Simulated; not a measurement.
# Sr2GaTaO6, PBE: a self-consistent calculation at fixed positions

Program: an electronic-structure code (development build), plane waves with its own PAW datasets. The cell is a known structure type with other elements put in, at an estimated volume. It was generated, and needn't be a real material.

## Input

Lengths are in Å, energies in eV and positions fractional. Keys for the starting density, mixing and convergence are left out.

```yaml
crystal:
  lattice:
    - [0.0, 5.759593, 0.0]
    - [5.759593, 0.0, 0.0]
    - [2.879796, 2.879796, -4.083188]
  atoms:
    - { symbol: Sr, position: [0.75, 0.25, 0.5] }
    - { symbol: Sr, position: [0.25, 0.75, 0.5] }
    - { symbol: Ga, position: [0.0, 0.0, 0.0] }
    - { symbol: Ta, position: [0.5, 0.5, 0.0] }
    - { symbol: O, position: [0.2641, 0.2641, 0.4718] }
    - { symbol: O, position: [0.7359, 0.7359, 0.5282] }
    - { symbol: O, position: [0.28, 0.2229, 0.0] }
    - { symbol: O, position: [0.2229, 0.72, 0.0] }
    - { symbol: O, position: [0.72, 0.7771, 0.0] }
    - { symbol: O, position: [0.7771, 0.28, 0.0] }
kpoints:
  mp_grid: { grid: [4, 4, 5], shift: [0.0, 0.0, 0.0] }
magnetization:
  spin_polarized: false
scf:
  occupations: { method: fermi_dirac }
  lower_state_search: "off"
hamiltonian:
  pseudopotentials: { kind: paw }
  xc: pbe
basis:
  ecutwfc: 420
```

## Result

- Free energy: -24220.5421 eV per cell, -2422.0542 eV per atom (its zero depends on the PAW datasets)
- Energy extrapolated to zero smearing: -24220.5421 eV per cell
- Valence electrons: 82
- k-points at the start of the run: 42
- Spin: not polarised

Electrons near each atom are the smooth valence density's integral over a sphere (radii in Å: Sr 1.40, Ga 1.40, Ta 1.40, O 0.95). The spheres may overlap, only waves up to 11 Å⁻¹ are summed, and the values aren't ionic charges.

| Atom | Electrons |
|---|---|
| Sr 1 | 8.00 |
| Sr 2 | 8.00 |
| Ga 3 | 12.25 |
| Ta 4 | 11.84 |
| O 5 | 5.73 |
| O 6 | 5.73 |
| O 7 | 5.70 |
| O 8 | 5.70 |
| O 9 | 5.70 |
| O 10 | 5.70 |

Long-wave Fourier components of the smooth valence density, as the integral over the cell of the density times exp(-iG·r), in electrons:

| h k l | d, Å | Re | Im |
|---|---|---|---|
| 0 1 0 | 4.707 | 0.29 | 0.00 |
| 0 1 1 | 4.707 | 0.29 | 0.00 |
| 1 0 0 | 4.707 | 0.29 | 0.00 |
| 1 0 1 | 4.707 | 0.29 | 0.00 |
| 0 0 1 | 4.083 | 17.0 | 0.00 |
| 1 -1 0 | 4.073 | 16.0 | 0.00 |
| 1 1 1 | 4.073 | 16.0 | 0.00 |
| 1 1 0 | 2.884 | 14.4 | 0.00 |
| 1 1 2 | 2.884 | 14.4 | 0.00 |
| 1 -1 1 | 2.884 | 14.4 | 0.00 |
| 1 -1 -1 | 2.884 | 14.4 | 0.00 |
| 0 2 1 | 2.880 | 16.0 | 0.00 |
| 2 0 1 | 2.880 | 16.0 | 0.00 |
| 0 1 2 | 2.461 | 5.01 | 0.00 |

This state isn't known to be the ground state.
